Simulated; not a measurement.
# Ir3B2Ce, r2SCAN +U with spin-orbit coupling: a self-consistent calculation at fixed positions

Program: an electronic-structure code (development build), plane waves with its own PAW datasets. The cell is strained, with displaced atoms. It was generated, and needn't be a real material.

## Input

Lengths are in Å, energies in eV and positions fractional. Keys for the starting density, mixing and convergence are left out.

```yaml
crystal:
  lattice:
    - [2.765567, 4.79075, 0.018267]
    - [-2.805204, 4.813635, 0.010705]
    - [0.0042, 0.009291, 3.079209]
  atoms:
    - { symbol: Ir, position: [0.507846, 0.490574, 0.501947] }
    - { symbol: Ir, position: [0.504124, 0.993734, 0.502067] }
    - { symbol: Ir, position: [0.004402, 0.508644, 0.499604] }
    - { symbol: B, position: [0.335027, 0.335143, 0.998888] }
    - { symbol: B, position: [0.665574, 0.669545, 0.998888] }
    - { symbol: Ce, position: [0.007937, 0.999588, 0.007318] }
kpoints:
  mp_grid: { grid: [4, 4, 6], shift: [0.0, 0.0, 0.0] }
magnetization:
  noncollinear: true
  spin_orbit: true
scf:
  occupations: { method: cold, width: 0.0184 }
hamiltonian:
  pseudopotentials: { kind: paw_fr }
  xc: r2scan
  hubbard:
    projectors: all-electron-ortho-atomic
    sites: [{ species: Ce, l: f, u_eff: 1.4 }]
basis:
  ecutwfc: 500
```

## Result

- Free energy: -42663.4565 eV per cell, -7110.5761 eV per atom (its zero depends on the PAW datasets)
- Energy extrapolated to zero smearing: -42663.4562 eV per cell
- Valence electrons: 69
- k-points at the start of the run: 52
- Spin: spinor wavefunctions, with every site's spin moment under 0.01 μB

Electrons near each atom are the smooth valence density's integral over a sphere (radii in Å: Ir 1.40, B 1.15, Ce 1.40). The spheres may overlap, only waves up to 11 Å⁻¹ are summed, and the values aren't ionic charges.

| Atom | Electrons |
|---|---|
| Ir 1 | 16.32 |
| Ir 2 | 16.31 |
| Ir 3 | 16.31 |
| B 4 | 3.14 |
| B 5 | 3.14 |
| Ce 6 | 9.39 |

Eigenvalues of the Hubbard occupation matrices (spin and orbital together):

- Ce 6 4f: 0.01 0.01 0.02 0.02 0.03 0.03 0.05 0.05 0.09 0.09 0.11 0.11 0.18 0.18

Long-wave Fourier components of the smooth valence density, as its integral over the cell times exp(-iG·r), in electrons:

| h k l | d, Å | Re | Im |
|---|---|---|---|
| 0 1 0 | 4.836 | -7.80 | 0.53 |
| 1 1 0 | 4.802 | -7.77 | 0.73 |
| 1 0 0 | 4.801 | -7.86 | 0.25 |
| 0 0 1 | 3.079 | -23.1 | 0.04 |
| 1 2 0 | 2.786 | -3.17 | -2.65 |
| 1 -1 0 | 2.785 | -3.14 | -0.80 |
| 2 1 0 | 2.766 | -3.07 | 0.85 |
| 1 1 1 | 2.599 | 10.7 | -0.95 |
| 1 0 1 | 2.598 | 10.7 | -0.97 |
| 0 1 1 | 2.598 | 10.7 | -0.40 |
| 0 1 -1 | 2.597 | 10.7 | -0.14 |
| 1 0 -1 | 2.586 | 10.6 | -0.16 |
| 1 1 -1 | 2.585 | 10.6 | -0.65 |
| 0 2 0 | 2.418 | 24.9 | 0.75 |

A later search on this cell and these settings reached a state 66 meV per atom lower, so the state above isn't the ground state. An open f shell has many self-consistent states, and a run often ends in a higher one.
